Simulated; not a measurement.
# ZrSi3, PBE: a self-consistent calculation at fixed positions

Program: an electronic-structure code (development build), plane waves with its own PAW datasets. The cell is a known structure type with other elements put in, then strained and with its atoms displaced. It was generated, and needn't be a real material.

## Input

Lengths are in Å, energies in eV and positions fractional. Keys for the starting density, mixing and convergence are left out.

```yaml
crystal:
  lattice:
    - [3.925296, 0.052615, 0.008911]
    - [0.052615, 4.204958, 0.160203]
    - [0.008911, 0.160203, 4.075471]
  atoms:
    - { symbol: Zr, position: [0.029287, 0.972046, 0.984881] }
    - { symbol: Si, position: [0.81656, 0.507327, 0.488106] }
    - { symbol: Si, position: [0.495261, 0.061519, 0.492247] }
    - { symbol: Si, position: [0.503512, 0.51259, 0.93533] }
kpoints:
  mp_grid: { grid: [5, 4, 5], shift: [0.0, 0.5, 0.0] }
magnetization:
  spin_polarized: false
scf:
  occupations: { method: fermi_dirac }
  lower_state_search: "off"
hamiltonian:
  pseudopotentials: { kind: paw }
  xc: pbe
basis:
  ecutwfc: 420
```

## Result

- Free energy: -6091.2105 eV per cell, -1522.8026 eV per atom (its zero depends on the PAW datasets)
- Energy extrapolated to zero smearing: -6091.1748 eV per cell
- Valence electrons: 24
- k-points at the start of the run: 50
- Spin: not polarised

Electrons near each atom are the smooth valence density's integral over a sphere (radii in Å: Zr 1.40, Si 1.40). The spheres may overlap, only waves up to 11 Å⁻¹ are summed, and the values aren't ionic charges.

| Atom | Electrons |
|---|---|
| Zr 1 | 10.10 |
| Si 2 | 3.69 |
| Si 3 | 3.54 |
| Si 4 | 3.60 |

Long-wave Fourier components of the smooth valence density, as its integral over the cell times exp(-iG·r), in electrons:

| h k l | d, Å | Re | Im |
|---|---|---|---|
| 0 1 0 | 4.194 | 5.68 | 0.92 |
| 0 0 1 | 4.066 | 5.66 | 1.32 |
| 1 0 0 | 3.924 | 4.47 | 0.28 |
| 0 1 1 | 3.039 | 4.81 | 1.69 |
| 1 1 0 | 2.903 | 5.32 | -0.69 |
| 1 -1 0 | 2.830 | 4.85 | -3.13 |
| 1 0 1 | 2.828 | 5.21 | -1.67 |
| 1 0 -1 | 2.820 | 4.93 | -1.95 |
| 0 1 -1 | 2.813 | 4.69 | 1.18 |
| 1 1 1 | 2.428 | 5.41 | 0.82 |
| 1 -1 -1 | 2.379 | 4.67 | -1.50 |
| 1 1 -1 | 2.303 | 4.56 | -0.47 |
| 1 -1 1 | 2.270 | 4.37 | -0.46 |
| 0 2 0 | 2.097 | 3.57 | 1.01 |

This state isn't known to be the ground state.
